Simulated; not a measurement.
# WBr6, revPBE: a self-consistent calculation at fixed positions

Program: an electronic-structure code (development build), plane waves with its own PAW datasets. The cell is disordered. It was generated, and needn't be a real material.

## Input

Lengths are in Å, energies in eV and positions fractional. Keys for the starting density, mixing and convergence are left out.

```yaml
crystal:
  lattice:
    - [6.313978, -1.233077, -0.563893]
    - [-1.592833, 7.195894, -0.76512]
    - [-0.761635, -0.216355, 5.472454]
  atoms:
    - { symbol: W, position: [0.145749, 0.214979, 0.087681] }
    - { symbol: Br, position: [0.790367, 0.666454, 0.938712] }
    - { symbol: Br, position: [0.570849, 0.19595, 0.820943] }
    - { symbol: Br, position: [0.961091, 0.386964, 0.561736] }
    - { symbol: Br, position: [0.527602, 0.795571, 0.502434] }
    - { symbol: Br, position: [0.313106, 0.781397, 0.952396] }
    - { symbol: Br, position: [0.044911, 0.896657, 0.503114] }
kpoints:
  mp_grid: { grid: [3, 3, 4], shift: [0.0, 0.5, 0.0] }
magnetization:
  spin_polarized: false
scf:
  occupations: { method: fermi_dirac }
  lower_state_search: "off"
hamiltonian:
  pseudopotentials: { kind: paw }
  xc: revpbe
basis:
  ecutwfc: 420
```

## Result

- Free energy: -27110.1584 eV per cell, -3872.8798 eV per atom (its zero depends on the PAW datasets)
- Energy extrapolated to zero smearing: -27109.9007 eV per cell
- Valence electrons: 56
- k-points at the start of the run: 19
- Spin: not polarised

Electrons near each atom are the smooth valence density's integral over a sphere (radii in Å: W 1.40, Br 1.40). The spheres may overlap, only waves up to 11 Å⁻¹ are summed, and the values aren't ionic charges.

| Atom | Electrons |
|---|---|
| W 1 | 11.56 |
| Br 2 | 5.84 |
| Br 3 | 5.84 |
| Br 4 | 5.86 |
| Br 5 | 5.82 |
| Br 6 | 5.82 |
| Br 7 | 5.83 |

Long-wave Fourier components of the smooth valence density, as its integral over the cell times exp(-iG·r), in electrons:

| h k l | d, Å | Re | Im |
|---|---|---|---|
| 0 1 0 | 6.675 | 4.60 | -0.92 |
| 1 0 0 | 5.718 | 6.33 | -5.43 |
| 1 -1 0 | 5.690 | 2.57 | 1.61 |
| 0 0 1 | 5.276 | 5.94 | 4.72 |
| 0 1 -1 | 4.653 | 2.40 | -4.94 |
| 1 0 -1 | 4.566 | 5.35 | -0.96 |
| 1 -1 -1 | 4.067 | 1.30 | 5.95 |
| 0 1 1 | 3.765 | -2.98 | -7.22 |
| 1 -1 1 | 3.697 | 10.3 | -10.1 |
| 1 1 0 | 3.647 | -5.91 | -11.1 |
| 1 -2 0 | 3.625 | 1.04 | 1.91 |
| 1 1 -1 | 3.527 | -0.07 | -4.00 |
| 1 0 1 | 3.429 | -5.98 | -9.38 |
| 0 2 0 | 3.337 | -15.9 | 1.09 |

This state isn't known to be the ground state.
